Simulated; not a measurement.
# Ca2Tb2F12, PBE: a self-consistent calculation at fixed positions

Program: an electronic-structure code (development build), plane waves with its own PAW datasets. The cell is strained, with displaced atoms. It was generated, and needn't be a real material.

## Input

Lengths are in Å, energies in eV and positions fractional. Keys for the starting density, mixing and convergence are left out.

```yaml
crystal:
  lattice:
    - [5.088907, -0.07074, -0.071398]
    - [-0.07074, 5.120324, -0.048022]
    - [-0.104469, -0.070266, 7.471919]
  atoms:
    - { symbol: Ca, position: [0.996816, 0.992826, 0.502632] }
    - { symbol: Ca, position: [0.999236, 0.003821, 0.001943] }
    - { symbol: Tb, position: [0.505005, 0.486392, 0.752073] }
    - { symbol: Tb, position: [0.501724, 0.482674, 0.256155] }
    - { symbol: F, position: [0.213093, 0.251397, 0.309647] }
    - { symbol: F, position: [0.742701, 0.208791, 0.823034] }
    - { symbol: F, position: [0.787837, 0.746844, 0.317225] }
    - { symbol: F, position: [0.249661, 0.790823, 0.812791] }
    - { symbol: F, position: [0.78549, 0.743063, 0.679918] }
    - { symbol: F, position: [0.256758, 0.79114, 0.177122] }
    - { symbol: F, position: [0.216927, 0.240851, 0.679642] }
    - { symbol: F, position: [0.753679, 0.222075, 0.183119] }
    - { symbol: F, position: [0.339766, 0.676316, 0.507322] }
    - { symbol: F, position: [0.31918, 0.340137, 0.006186] }
    - { symbol: F, position: [0.650057, 0.310832, 0.496261] }
    - { symbol: F, position: [0.675635, 0.658434, 0.001647] }
kpoints:
  mp_grid: { grid: [4, 4, 3], shift: [0.0, 0.5, 0.5] }
magnetization:
  spin_polarized: false
scf:
  occupations: { method: fermi_dirac }
  lower_state_search: "off"
hamiltonian:
  pseudopotentials: { kind: paw }
  xc: pbe
basis:
  ecutwfc: 420
```

## Result

- Free energy: -33229.6088 eV per cell, -2076.8506 eV per atom (its zero depends on the PAW datasets)
- Energy extrapolated to zero smearing: -33228.8133 eV per cell
- Valence electrons: 142
- k-points at the start of the run: 24
- Spin: not polarised

Electrons near each atom are the smooth valence density's integral over a sphere (radii in Å: Ca 1.40, Tb 1.40, F 0.96). The spheres may overlap, only waves up to 11 Å⁻¹ are summed, and the values aren't ionic charges.

| Atom | Electrons |
|---|---|
| Ca 1 | 8.71 |
| Ca 2 | 8.67 |
| Tb 3 | 17.50 |
| Tb 4 | 17.61 |
| F 5 | 6.78 |
| F 6 | 6.78 |
| F 7 | 6.77 |
| F 8 | 6.72 |
| F 9 | 6.76 |
| F 10 | 6.72 |
| F 11 | 6.79 |
| F 12 | 6.78 |
| F 13 | 6.72 |
| F 14 | 6.75 |
| F 15 | 6.76 |
| F 16 | 6.73 |

Long-wave Fourier components of the smooth valence density, as its integral over the cell times exp(-iG·r), in electrons:

| h k l | d, Å | Re | Im |
|---|---|---|---|
| 0 0 1 | 7.469 | -0.07 | -0.29 |
| 0 1 0 | 5.118 | -21.4 | -3.04 |
| 1 0 0 | 5.086 | -22.8 | 0.43 |
| 0 1 -1 | 4.261 | 2.62 | -1.52 |
| 1 0 -1 | 4.261 | -0.61 | 0.22 |
| 0 1 1 | 4.184 | -0.10 | 0.09 |
| 1 0 1 | 4.149 | -0.45 | -0.39 |
| 0 0 2 | 3.734 | -20.9 | -0.81 |
| 1 -1 0 | 3.659 | 44.5 | -4.04 |
| 1 1 0 | 3.558 | 43.7 | 1.86 |
| 1 -1 -1 | 3.295 | -1.82 | 1.09 |
| 1 -1 1 | 3.278 | -1.06 | 0.32 |
| 1 1 -1 | 3.255 | 0.71 | -2.00 |
| 1 1 1 | 3.171 | 1.06 | -1.03 |

This state isn't known to be the ground state.
